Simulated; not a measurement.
# Ru3B2Ce, PBE with spin-orbit coupling: a self-consistent calculation at fixed positions

Program: an electronic-structure code (development build), plane waves with its own PAW datasets. The cell is strained, with displaced atoms. It was generated, and needn't be a real material.

## Input

Lengths are in Å, energies in eV and positions fractional. Keys for the starting density, mixing and convergence are left out.

```yaml
crystal:
  lattice:
    - [5.58008574, 0.00153012, 0.00435013]
    - [-2.78871775, 4.83697812, 0.00241785]
    - [0.00235413, 0.00287002, 3.02753154]
  atoms:
    - { symbol: Ru, position: [0.49866922, 0.02514068, 0.48884841] }
    - { symbol: Ru, position: [0.49627002, 0.50114968, 0.49284556] }
    - { symbol: Ru, position: [0.99248585, 0.50395311, 0.48583697] }
    - { symbol: B, position: [0.33524921, 0.66850649, 0.99079001] }
    - { symbol: B, position: [0.65082166, 0.33267469, 0.00122935] }
    - { symbol: Ce, position: [0.0157538, 0.00970034, 0.01101869] }
kpoints:
  mp_grid: { grid: [4, 4, 6], shift: [0.0, 0.5, 0.5] }
magnetization:
  noncollinear: true
  spin_orbit: true
scf:
  occupations: { method: fermi_dirac }
hamiltonian:
  pseudopotentials: { kind: paw_fr }
  xc: pbe
basis:
  ecutwfc: 420
```

## Result

- Free energy: -24536.9164 eV per cell, -4089.4861 eV per atom (its zero depends on the PAW datasets)
- Energy extrapolated to zero smearing: -24536.8256 eV per cell
- Valence electrons: 66
- k-points at the start of the run: 48
- Spin: spinor wavefunctions, with every site's spin moment under 0.01 μB

Electrons near each atom are the smooth valence density's integral over a sphere (radii in Å: Ru 1.40, B 1.15, Ce 1.40). The spheres may overlap, only waves up to 11 Å⁻¹ are summed, and the values aren't ionic charges.

| Atom | Electrons |
|---|---|
| Ru 1 | 15.49 |
| Ru 2 | 15.51 |
| Ru 3 | 15.39 |
| B 4 | 2.99 |
| B 5 | 3.23 |
| Ce 6 | 9.46 |

Long-wave Fourier components of the smooth valence density, as its integral over the cell times exp(-iG·r), in electrons:

| h k l | d, Å | Re | Im |
|---|---|---|---|
| 0 1 0 | 4.838 | -7.34 | -2.14 |
| 1 0 0 | 4.835 | -7.45 | -0.71 |
| 1 -1 0 | 4.833 | -6.81 | -3.13 |
| 0 0 1 | 3.027 | -21.7 | -2.26 |
| 1 1 0 | 2.793 | -2.73 | 0.78 |
| 1 -2 0 | 2.792 | -2.33 | -2.18 |
| 2 -1 0 | 2.790 | -2.88 | -0.35 |
| 1 0 1 | 2.569 | 10.4 | -0.53 |
| 0 1 1 | 2.569 | 10.4 | 1.10 |
| 1 -1 1 | 2.566 | 10.2 | 2.19 |
| 1 -1 -1 | 2.565 | 10.6 | 0.84 |
| 0 1 -1 | 2.564 | 10.7 | 0.55 |
| 1 0 -1 | 2.563 | 10.3 | -0.44 |
| 0 2 0 | 2.419 | 24.3 | -3.22 |

This state isn't known to be the ground state. An open f shell has many self-consistent states, and a run often ends in a higher one.
